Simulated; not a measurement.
# P2Ag6O8, r2SCAN: a self-consistent calculation at fixed positions

Program: an electronic-structure code (development build), plane waves with its own PAW datasets. The cell is a slab in vacuum. It was generated, and needn't be a real material.

## Input

Lengths are in Å, energies in eV and positions fractional. Keys for the starting density, mixing and convergence are left out.

```yaml
crystal:
  lattice:
    - [6.245643, 0.0, 0.0]
    - [-0.373699, -8.450776, 0.0]
    - [0.0, 0.0, 13.909549]
  atoms:
    - { symbol: P, position: [0.003212, 0.944458, 0.033891] }
    - { symbol: P, position: [0.496895, 0.437315, 0.035741] }
    - { symbol: Ag, position: [0.247824, 0.201043, 0.196028] }
    - { symbol: Ag, position: [0.994783, 0.573978, 0.115376] }
    - { symbol: Ag, position: [0.745369, 0.198151, 0.193676] }
    - { symbol: Ag, position: [0.985859, 0.819301, 0.269669] }
    - { symbol: Ag, position: [0.488255, 0.81448, 0.114166] }
    - { symbol: Ag, position: [0.501015, 0.577931, 0.269758] }
    - { symbol: O, position: [0.349741, 0.953863, 0.253414] }
    - { symbol: O, position: [0.150549, 0.774335, 0.038847] }
    - { symbol: O, position: [0.660428, 0.584388, 0.03247] }
    - { symbol: O, position: [0.837238, 0.95111, 0.132171] }
    - { symbol: O, position: [0.655407, 0.283445, 0.041649] }
    - { symbol: O, position: [0.835552, 0.460413, 0.249456] }
    - { symbol: O, position: [0.352096, 0.44317, 0.13524] }
    - { symbol: O, position: [0.139476, 0.094783, 0.041402] }
kpoints:
  mp_grid: { grid: [3, 2, 1], shift: [0.0, 0.5, 0.0] }
magnetization:
  spin_polarized: false
scf:
  occupations: { method: cold, width: 0.0658 }
  lower_state_search: "off"
hamiltonian:
  pseudopotentials: { kind: paw }
  xc: r2scan
basis:
  ecutwfc: 500
```

## Result

- Free energy: -51674.8862 eV per cell, -3229.6804 eV per atom (its zero depends on the PAW datasets)
- Energy extrapolated to zero smearing: -51674.8862 eV per cell
- Valence electrons: 172
- k-points at the start of the run: 3
- Spin: not polarised

Electrons near each atom are the smooth valence density's integral over a sphere (radii in Å: P 1.39, Ag 1.40, O 0.95). The spheres may overlap, only waves up to 11 Å⁻¹ are summed, and the values aren't ionic charges.

| Atom | Electrons |
|---|---|
| P 1 | 6.78 |
| P 2 | 6.88 |
| Ag 3 | 17.81 |
| Ag 4 | 17.86 |
| Ag 5 | 17.79 |
| Ag 6 | 17.75 |
| Ag 7 | 17.77 |
| Ag 8 | 17.78 |
| O 9 | 5.35 |
| O 10 | 5.62 |
| O 11 | 5.74 |
| O 12 | 5.66 |
| O 13 | 5.64 |
| O 14 | 5.38 |
| O 15 | 5.72 |
| O 16 | 5.81 |

Long-wave Fourier components of the smooth valence density, as its integral over the cell times exp(-iG·r), in electrons:

| h k l | d, Å | Re | Im |
|---|---|---|---|
| 0 0 1 | 13.909 | 76.1 | -125 |
| 0 1 0 | 8.451 | -6.43 | 14.4 |
| 0 1 1 | 7.222 | 5.69 | 6.68 |
| 0 1 -1 | 7.222 | -10.3 | -0.37 |
| 0 0 2 | 6.955 | -41.4 | -73.4 |
| 1 0 0 | 6.239 | -0.44 | 1.95 |
| 1 0 1 | 5.693 | 1.78 | 1.09 |
| 1 0 -1 | 5.693 | -1.03 | -0.34 |
| 0 1 2 | 5.370 | -5.84 | 4.39 |
| 0 1 -2 | 5.370 | 2.40 | 4.86 |
| 1 -1 0 | 5.129 | 9.38 | -14.9 |
| 1 1 0 | 4.917 | 15.3 | -4.80 |
| 1 -1 1 | 4.812 | -13.0 | -11.0 |
| 1 -1 -1 | 4.812 | 2.70 | 4.31 |

This state isn't known to be the ground state.
